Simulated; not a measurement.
# V10Sb6, r2SCAN: a self-consistent calculation at fixed positions

Program: an electronic-structure code (development build), plane waves with its own PAW datasets. The cell is a known structure type with other elements put in, at an estimated volume. It was generated, and needn't be a real material.

## Input

Lengths are in Å, energies in eV and positions fractional. Keys for the starting density, mixing and convergence are left out.

```yaml
crystal:
  lattice:
    - [7.831813, 0.0, 0.0]
    - [-3.915907, 6.782553, 0.0]
    - [0.0, 0.0, 5.341389]
  atoms:
    - { symbol: V, position: [0.3333, 0.6667, 0.0] }
    - { symbol: V, position: [0.6666, 0.3333, 0.5] }
    - { symbol: V, position: [0.6667, 0.3333, 0.0] }
    - { symbol: V, position: [0.3334, 0.6667, 0.5] }
    - { symbol: Sb, position: [0.61, 0.0, 0.25] }
    - { symbol: Sb, position: [0.61, 0.61, 0.75] }
    - { symbol: Sb, position: [0.0, 0.61, 0.25] }
    - { symbol: Sb, position: [0.39, 0.0, 0.75] }
    - { symbol: Sb, position: [0.39, 0.39, 0.25] }
    - { symbol: Sb, position: [0.0, 0.39, 0.75] }
    - { symbol: V, position: [0.25, 0.0, 0.25] }
    - { symbol: V, position: [0.25, 0.25, 0.75] }
    - { symbol: V, position: [0.0, 0.25, 0.25] }
    - { symbol: V, position: [0.75, 0.0, 0.75] }
    - { symbol: V, position: [0.75, 0.75, 0.25] }
    - { symbol: V, position: [0.0, 0.75, 0.75] }
kpoints:
  mp_grid: { grid: [3, 3, 4], shift: [0.0, 0.0, 0.0] }
magnetization:
  spin_polarized: false
scf:
  occupations: { method: cold, width: 0.0152 }
  lower_state_search: "off"
hamiltonian:
  pseudopotentials: { kind: paw }
  xc: r2scan
basis:
  ecutwfc: 500
```

## Result

- Free energy: -68163.5718 eV per cell, -4260.2232 eV per atom (its zero depends on the PAW datasets)
- Energy extrapolated to zero smearing: -68163.5714 eV per cell
- Valence electrons: 220
- k-points at the start of the run: 14
- Spin: not polarised

Electrons near each atom are the smooth valence density's integral over a sphere (radii in Å: V 1.40, Sb 1.40). The spheres may overlap, only waves up to 11 Å⁻¹ are summed, and the values aren't ionic charges.

| Atom | Electrons |
|---|---|
| V 1 | 12.27 |
| V 2 | 12.27 |
| V 3 | 12.27 |
| V 4 | 12.27 |
| Sb 5 | 13.44 |
| Sb 6 | 13.44 |
| Sb 7 | 13.44 |
| Sb 8 | 13.44 |
| Sb 9 | 13.44 |
| Sb 10 | 13.44 |
| V 11 | 11.96 |
| V 12 | 11.97 |
| V 13 | 11.97 |
| V 14 | 11.96 |
| V 15 | 11.97 |
| V 16 | 11.97 |

Long-wave Fourier components of the smooth valence density, as its integral over the cell times exp(-iG·r), in electrons:

| h k l | d, Å | Re | Im |
|---|---|---|---|
| 0 1 0 | 6.783 | -14.3 | 0.00 |
| 1 0 0 | 6.783 | -14.3 | 0.00 |
| 1 -1 0 | 6.783 | -14.3 | 0.00 |
| 1 1 0 | 3.916 | -9.09 | 0.00 |
| 1 -2 0 | 3.916 | -9.09 | 0.00 |
| 2 -1 0 | 3.916 | -9.09 | 0.00 |
| 0 2 0 | 3.391 | -9.37 | 0.00 |
| 2 0 0 | 3.391 | -9.34 | 0.00 |
| 2 -2 0 | 3.391 | -9.34 | 0.00 |
| 1 1 1 | 3.158 | 7.26 | 0.00 |
| 1 1 -1 | 3.158 | -7.26 | 0.00 |
| 1 -2 1 | 3.158 | 7.26 | 0.00 |
| 1 -2 -1 | 3.158 | -7.26 | 0.00 |
| 2 -1 1 | 3.158 | -7.26 | 0.00 |

This state isn't known to be the ground state.
